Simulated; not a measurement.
# Ni2SnSmLi2B2H8, PBE: a self-consistent calculation at fixed positions

Program: an electronic-structure code (development build), plane waves with its own PAW datasets. The cell is a stack of two films. It was generated, and needn't be a real material.

## Input

Lengths are in Å, energies in eV and positions fractional. Keys for the starting density, mixing and convergence are left out.

```yaml
crystal:
  lattice:
    - [6.86754, -0.019159, 0.008668]
    - [0.012625, -4.525549, 0.0076]
    - [0.008451, -0.011244, 6.669643]
  atoms:
    - { symbol: Ni, position: [0.831224, 0.073313, 0.177231] }
    - { symbol: Ni, position: [0.331903, 0.062527, 0.167501] }
    - { symbol: Sn, position: [0.5789, 0.557952, 0.172256] }
    - { symbol: Sm, position: [0.084962, 0.563776, 0.180761] }
    - { symbol: Li, position: [0.438924, 0.073475, 0.594526] }
    - { symbol: Li, position: [0.936317, 0.558555, 0.785383] }
    - { symbol: B, position: [0.013525, 0.067191, 0.596395] }
    - { symbol: B, position: [0.501617, 0.57344, 0.781039] }
    - { symbol: H, position: [0.851732, 0.0713, 0.601876] }
    - { symbol: H, position: [0.349543, 0.572116, 0.797822] }
    - { symbol: H, position: [0.064465, 0.867815, 0.516046] }
    - { symbol: H, position: [0.556879, 0.378883, 0.869678] }
    - { symbol: H, position: [0.062985, 0.06703, 0.751153] }
    - { symbol: H, position: [0.563534, 0.765617, 0.868404] }
    - { symbol: H, position: [0.054234, 0.271275, 0.517786] }
    - { symbol: H, position: [0.561986, 0.566665, 0.658792] }
kpoints:
  mp_grid: { grid: [3, 4, 3], shift: [0.0, 0.0, 0.0] }
magnetization:
  spin_polarized: false
scf:
  occupations: { method: fermi_dirac }
  lower_state_search: "off"
hamiltonian:
  pseudopotentials: { kind: paw }
  xc: pbe
basis:
  ecutwfc: 420
```

## Result

- Free energy: -26787.7050 eV per cell, -1674.2316 eV per atom (its zero depends on the PAW datasets)
- Energy extrapolated to zero smearing: -26787.2669 eV per cell
- Valence electrons: 86
- k-points at the start of the run: 19
- Spin: not polarised

Electrons near each atom are the smooth valence density's integral over a sphere (radii in Å: Ni 1.38, Sn 1.40, Sm 1.40, Li 1.40, B 1.15, H 0.66). The spheres may overlap, only waves up to 11 Å⁻¹ are summed, and the values aren't ionic charges.

| Atom | Electrons |
|---|---|
| Ni 1 | 17.25 |
| Ni 2 | 17.31 |
| Sn 3 | 12.15 |
| Sm 4 | 13.73 |
| Li 5 | 2.28 |
| Li 6 | 2.33 |
| B 7 | 4.12 |
| B 8 | 4.39 |
| H 9 | 0.85 |
| H 10 | 0.91 |
| H 11 | 0.86 |
| H 12 | 0.85 |
| H 13 | 0.87 |
| H 14 | 0.84 |
| H 15 | 0.87 |
| H 16 | 1.04 |

Long-wave Fourier components of the smooth valence density, as its integral over the cell times exp(-iG·r), in electrons:

| h k l | d, Å | Re | Im |
|---|---|---|---|
| 1 0 0 | 6.867 | 0.95 | -1.27 |
| 0 0 1 | 6.670 | 22.7 | -40.6 |
| 1 0 1 | 4.791 | -4.47 | -1.93 |
| 1 0 -1 | 4.779 | -2.54 | 2.61 |
| 0 1 0 | 4.526 | 8.10 | -4.87 |
| 1 1 0 | 3.788 | 3.55 | -2.76 |
| 1 -1 0 | 3.769 | 2.09 | 0.60 |
| 0 1 1 | 3.751 | -5.40 | -9.54 |
| 0 1 -1 | 3.739 | 4.74 | 9.15 |
| 2 0 0 | 3.434 | 3.68 | 9.47 |
| 0 0 2 | 3.335 | -29.5 | -40.3 |
| 1 1 1 | 3.300 | 2.00 | 1.02 |
| 1 1 -1 | 3.288 | -3.13 | -1.23 |
| 1 -1 -1 | 3.283 | -1.43 | -4.79 |

This state isn't known to be the ground state.
